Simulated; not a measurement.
# NiCl2O2H4, PBE +U: a self-consistent calculation at fixed positions

Program: an electronic-structure code (development build), plane waves with its own PAW datasets. The cell is a known structure type with other elements put in, at an estimated volume. It was generated, and needn't be a real material.

## Input

Lengths are in Å, energies in eV and positions fractional. Keys for the starting density, mixing and convergence are left out.

```yaml
crystal:
  lattice:
    - [3.559312, 4.196856, 0.0]
    - [3.559312, -4.196856, 0.0]
    - [0.465576, 0.0, -3.48932]
  atoms:
    - { symbol: Ni, position: [0.0, 0.0, 0.0] }
    - { symbol: Cl, position: [0.2385, 0.2385, 0.4384] }
    - { symbol: Cl, position: [0.7615, 0.7615, 0.5616] }
    - { symbol: O, position: [0.2396, 0.7604, 0.0] }
    - { symbol: O, position: [0.7604, 0.2396, 0.0] }
    - { symbol: H, position: [0.399, 0.781, 0.861] }
    - { symbol: H, position: [0.219, 0.601, 0.139] }
    - { symbol: H, position: [0.601, 0.219, 0.139] }
    - { symbol: H, position: [0.781, 0.399, 0.861] }
kpoints:
  mp_grid: { grid: [4, 4, 5], shift: [0.5, 0.5, 0.5] }
magnetization:
  spin_polarized: true
scf:
  occupations: { method: fermi_dirac }
hamiltonian:
  pseudopotentials: { kind: paw }
  xc: pbe
  hubbard:
    projectors: all-electron-ortho-atomic
    sites: [{ species: Ni, l: d, u_eff: 6.2 }]
    double_counting: amf
basis:
  ecutwfc: 420
```

## Result

- Free energy: -9202.6602 eV per cell, -1022.5178 eV per atom (its zero depends on the PAW datasets)
- Energy extrapolated to zero smearing: -9202.6602 eV per cell
- Valence electrons: 48
- k-points at the start of the run: 26
- Spin: collinear, with every site's spin moment under 0.01 μB

Electrons near each atom are the smooth valence density's integral over a sphere (radii in Å: Ni 1.38, Cl 1.28, O 0.95, H 0.66). The spheres may overlap, only waves up to 11 Å⁻¹ are summed, and the values aren't ionic charges.

| Atom | Electrons |
|---|---|
| Ni 1 | 17.28 |
| Cl 2 | 6.28 |
| Cl 3 | 6.28 |
| O 4 | 6.06 |
| O 5 | 6.06 |
| H 6 | 1.09 |
| H 7 | 1.09 |
| H 8 | 1.09 |
| H 9 | 1.09 |

Eigenvalues of the Hubbard occupation matrices (spin up; spin down):

- Ni 1 3d: 0.10 1.00 1.00 1.00 1.00; 0.10 0.99 1.00 1.00 1.00

Long-wave Fourier components of the smooth valence density, as its integral over the cell times exp(-iG·r), in electrons:

| h k l | d, Å | Re | Im |
|---|---|---|---|
| 0 1 0 | 5.401 | 16.7 | 0.00 |
| 1 0 0 | 5.401 | 16.7 | 0.00 |
| 1 -1 0 | 4.197 | 12.7 | 0.00 |
| 1 1 0 | 3.528 | 16.6 | 0.00 |
| 0 0 1 | 3.489 | 17.5 | 0.00 |
| 0 1 1 | 3.076 | 10.1 | 0.00 |
| 1 0 1 | 3.076 | 10.1 | 0.00 |
| 0 1 -1 | 2.804 | 15.4 | 0.00 |
| 1 0 -1 | 2.804 | 15.4 | 0.00 |
| 0 2 0 | 2.701 | -2.19 | 0.00 |
| 2 0 0 | 2.701 | -2.19 | 0.00 |
| 1 -1 1 | 2.683 | -1.96 | 0.00 |
| 1 -1 -1 | 2.683 | -1.96 | 0.00 |
| 1 1 1 | 2.663 | 27.4 | 0.00 |

This state isn't known to be the ground state.
